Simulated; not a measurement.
# PdCs2I6, r2SCAN: a self-consistent calculation at fixed positions

Program: an electronic-structure code (development build), plane waves with its own PAW datasets. The cell is a slab in vacuum. It was generated, and needn't be a real material.

## Input

Lengths are in Å, energies in eV and positions fractional. Keys for the starting density, mixing and convergence are left out.

```yaml
crystal:
  lattice:
    - [7.761125, 0.0, 0.0]
    - [3.903266, -6.717583, 0.0]
    - [0.0, 0.0, 17.484268]
  atoms:
    - { symbol: Pd, position: [0.27543, 0.317374, 0.324883] }
    - { symbol: Cs, position: [0.304467, 0.298834, 0.047696] }
    - { symbol: Cs, position: [0.949423, 0.964048, 0.232676] }
    - { symbol: I, position: [0.264726, 0.809957, 0.045362] }
    - { symbol: I, position: [0.797919, 0.273247, 0.036353] }
    - { symbol: I, position: [0.955061, 0.463926, 0.233295] }
    - { symbol: I, position: [0.460575, 0.974572, 0.235467] }
    - { symbol: I, position: [0.430504, 0.479419, 0.23534] }
    - { symbol: I, position: [0.785394, 0.80146, 0.041918] }
kpoints:
  mp_grid: { grid: [3, 3, 1], shift: [0.5, 0.5, 0.0] }
magnetization:
  spin_polarized: false
scf:
  occupations: { method: fermi_dirac }
  lower_state_search: "off"
hamiltonian:
  pseudopotentials: { kind: paw }
  xc: r2scan
basis:
  ecutwfc: 500
```

## Result

- Free energy: -63530.5164 eV per cell, -7058.9463 eV per atom (its zero depends on the PAW datasets)
- Energy extrapolated to zero smearing: -63530.3709 eV per cell
- Valence electrons: 138
- k-points at the start of the run: 5
- Spin: not polarised

Electrons near each atom are the smooth valence density's integral over a sphere (radii in Å: Pd 1.40, Cs 1.40, I 1.40). The spheres may overlap, only waves up to 11 Å⁻¹ are summed, and the values aren't ionic charges.

| Atom | Electrons |
|---|---|
| Pd 1 | 17.07 |
| Cs 2 | 6.69 |
| Cs 3 | 6.68 |
| I 4 | 14.99 |
| I 5 | 14.98 |
| I 6 | 15.04 |
| I 7 | 15.03 |
| I 8 | 15.05 |
| I 9 | 14.99 |

Long-wave Fourier components of the smooth valence density, as its integral over the cell times exp(-iG·r), in electrons:

| h k l | d, Å | Re | Im |
|---|---|---|---|
| 0 0 1 | 17.484 | 54.6 | -89.6 |
| 0 0 2 | 8.742 | -16.6 | -24.9 |
| 1 1 0 | 6.730 | -13.3 | 5.85 |
| 0 1 0 | 6.718 | -8.67 | -9.26 |
| 1 0 0 | 6.710 | -5.79 | -12.1 |
| 1 1 1 | 6.281 | 19.8 | 12.9 |
| 1 1 -1 | 6.281 | 7.68 | -24.0 |
| 0 1 1 | 6.271 | -4.11 | 25.2 |
| 0 1 -1 | 6.271 | 20.1 | 0.74 |
| 1 0 1 | 6.265 | -12.0 | 23.3 |
| 1 0 -1 | 6.265 | 21.8 | 5.78 |
| 0 0 3 | 5.828 | 36.3 | 15.0 |
| 1 1 2 | 5.333 | 15.9 | -17.2 |
| 1 1 -2 | 5.333 | 30.9 | 7.54 |

This state isn't known to be the ground state.
